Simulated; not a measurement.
# SiCF2H3, a composed functional: a self-consistent calculation at fixed positions

Program: an electronic-structure code (development build), plane waves with its own PAW datasets. The system is an isolated atom, molecule or cluster in a periodic box.

## Input

Lengths are in Å, energies in eV and positions fractional. Keys for the starting density, mixing and convergence are left out.

```yaml
crystal:
  lattice:
    - [10.15012, 0.0, 0.0]
    - [0.0, 10.998131, 0.0]
    - [0.0, 0.0, 11.083081]
  atoms:
    - { symbol: Si, position: [0.485165767, 0.477364587, 0.416292107], spin: 1.0 }
    - { symbol: C, position: [0.528691416, 0.457926894, 0.575207838] }
    - { symbol: F, position: [0.415700402, 0.620597615, 0.401553308] }
    - { symbol: H, position: [0.401379074, 0.386041556, 0.372421529] }
    - { symbol: H, position: [0.441367964, 0.433819855, 0.627578471] }
    - { symbol: F, position: [0.587458118, 0.554436131, 0.623314709] }
    - { symbol: H, position: [0.598620926, 0.379402385, 0.584278114] }
kpoints:
  mp_grid: { grid: [1, 1, 1], shift: [0.0, 0.0, 0.0] }
magnetization:
  spin_polarized: true
scf:
  occupations: { method: fermi_dirac }
hamiltonian:
  pseudopotentials: { kind: paw }
  xc:
    exchange: { pbe: { weight: 1.0, kappa: 1.031, mu: 0.2093 } }
    correlation: { pbe: { weight: 1.0, beta: 0.0494 } }
basis:
  ecutwfc: 420
```

## Result

- Free energy: -2554.3586 eV per cell, -364.9084 eV per atom (its zero depends on the PAW datasets)
- Energy extrapolated to zero smearing: -2554.3585 eV per cell
- Valence electrons: 25
- k-points at the start of the run: 1
- Spin: collinear
- Total spin moment of the cell: about 1.0 μB

Electrons near each atom are the smooth valence density's integral over a sphere (radii in Å: Si 1.40, C 1.06, F 0.96, H 0.66). The spheres may overlap, only waves up to 11 Å⁻¹ are summed, and the values aren't ionic charges. The spin moments are the program's own, from other spheres that don't overlap.

| Atom | Electrons | Spin moment, μB |
|---|---|---|
| Si 1 | 4.29 | 0.05 |
| C 2 | 4.94 | 0.01 |
| F 3 | 6.70 | 0.05 |
| H 4 | 0.77 | 0.02 |
| H 5 | 0.88 | 0.01 |
| F 6 | 6.87 | 0.00 |
| H 7 | 0.84 | 0.00 |

Long-wave Fourier components of the smooth valence density, as its integral over the cell times exp(-iG·r), in electrons:

| h k l | d, Å | Re | Im |
|---|---|---|---|
| 0 0 1 | 11.083 | -19.2 | 1.18 |
| 0 1 0 | 10.998 | -21.0 | 4.09 |
| 1 0 0 | 10.150 | -21.4 | 0.12 |
| 0 1 1 | 7.807 | 17.5 | -5.08 |
| 0 1 -1 | 7.807 | 14.6 | -1.05 |
| 1 0 1 | 7.485 | 11.1 | -0.99 |
| 1 0 -1 | 7.485 | 21.9 | 1.21 |
| 1 1 0 | 7.459 | 19.2 | -4.22 |
| 1 -1 0 | 7.459 | 16.9 | 2.43 |
| 1 1 1 | 6.188 | -11.9 | 3.01 |
| 1 1 -1 | 6.188 | -18.1 | 2.95 |
| 1 -1 1 | 6.188 | -7.06 | 1.57 |
| 1 -1 -1 | 6.188 | -18.4 | -5.54 |
| 0 0 2 | 5.542 | 5.87 | -1.42 |

This state isn't known to be the ground state.
